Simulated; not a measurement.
# Cu2Sc2O4, r2SCAN: a self-consistent calculation at fixed positions

Program: an electronic-structure code (development build), plane waves with its own PAW datasets. The cell matches entry 4000157 of the Crystallography Open Database, at 0.977 times its volume per atom.

## Input

Lengths are in Å, energies in eV and positions fractional. Keys for the starting density, mixing and convergence are left out.

```yaml
crystal:
  lattice:
    - [3.19090754, 0.0, 0.0]
    - [-1.59545377, 2.76340947, 0.0]
    - [0.0, 0.0, 11.31892676]
  atoms:
    - { symbol: Cu, position: [0.3333, 0.6667, 0.25], spin: 1.0 }
    - { symbol: Cu, position: [0.6666, 0.3333, 0.75], spin: 1.0 }
    - { symbol: Sc, position: [0.0, 0.0, 0.0], spin: 0.0 }
    - { symbol: Sc, position: [0.0, 0.0, 0.5], spin: 0.0 }
    - { symbol: O, position: [0.3333, 0.6667, 0.08941], spin: 0.0 }
    - { symbol: O, position: [0.6666, 0.3333, 0.58941], spin: 0.0 }
    - { symbol: O, position: [0.3333, 0.6667, 0.41059], spin: 0.0 }
    - { symbol: O, position: [0.6667, 0.3334, 0.91059], spin: 0.0 }
kpoints:
  mp_grid: { grid: [6, 6, 2], shift: [0.0, 0.0, 0.5] }
magnetization:
  spin_polarized: true
scf:
  occupations: { method: fermi_dirac }
hamiltonian:
  pseudopotentials: { kind: paw }
  xc: r2scan
total_charge: 1
basis:
  ecutwfc: 500
```

## Result

- Free energy: -19837.6468 eV per cell, -2479.7058 eV per atom (its zero depends on the PAW datasets)
- Energy extrapolated to zero smearing: -19837.6264 eV per cell
- Valence electrons: 83
- k-points at the start of the run: 36
- Spin: collinear
- Total spin moment of the cell: about 1.0 μB

Electrons near each atom are the smooth valence density's integral over a sphere (radii in Å: Cu 1.40, Sc 1.40, O 0.95). The spheres may overlap, only waves up to 11 Å⁻¹ are summed, and the values aren't ionic charges. The spin moments are the program's own, from other spheres that don't overlap.

| Atom | Electrons | Spin moment, μB |
|---|---|---|
| Cu 1 | 18.88 | 0.39 |
| Cu 2 | 18.88 | 0.39 |
| Sc 3 | 9.93 | 0.00 |
| Sc 4 | 9.93 | 0.00 |
| O 5 | 5.80 | 0.03 |
| O 6 | 5.80 | 0.03 |
| O 7 | 5.80 | 0.03 |
| O 8 | 5.80 | 0.03 |

Long-wave Fourier components of the smooth valence density, as its integral over the cell times exp(-iG·r), in electrons:

| h k l | d, Å | Re | Im |
|---|---|---|---|
| 0 0 2 | 5.660 | -6.89 | 0.00 |
| 0 0 4 | 2.830 | 29.2 | 0.00 |
| 0 1 0 | 2.763 | -10.8 | 0.00 |
| 1 0 0 | 2.763 | -10.9 | -0.01 |
| 1 -1 0 | 2.763 | -10.9 | -0.01 |
| 0 1 1 | 2.685 | 31.4 | 0.00 |
| 0 1 -1 | 2.685 | -31.4 | 0.00 |
| 1 0 1 | 2.685 | -31.4 | -0.01 |
| 1 0 -1 | 2.685 | 31.4 | 0.01 |
| 1 -1 1 | 2.685 | 31.4 | 0.01 |
| 1 -1 -1 | 2.685 | -31.4 | -0.01 |
| 0 1 2 | 2.483 | 20.3 | 0.00 |
| 0 1 -2 | 2.483 | 20.3 | 0.00 |
| 1 0 2 | 2.483 | 20.3 | 0.01 |

This state isn't known to be the ground state.
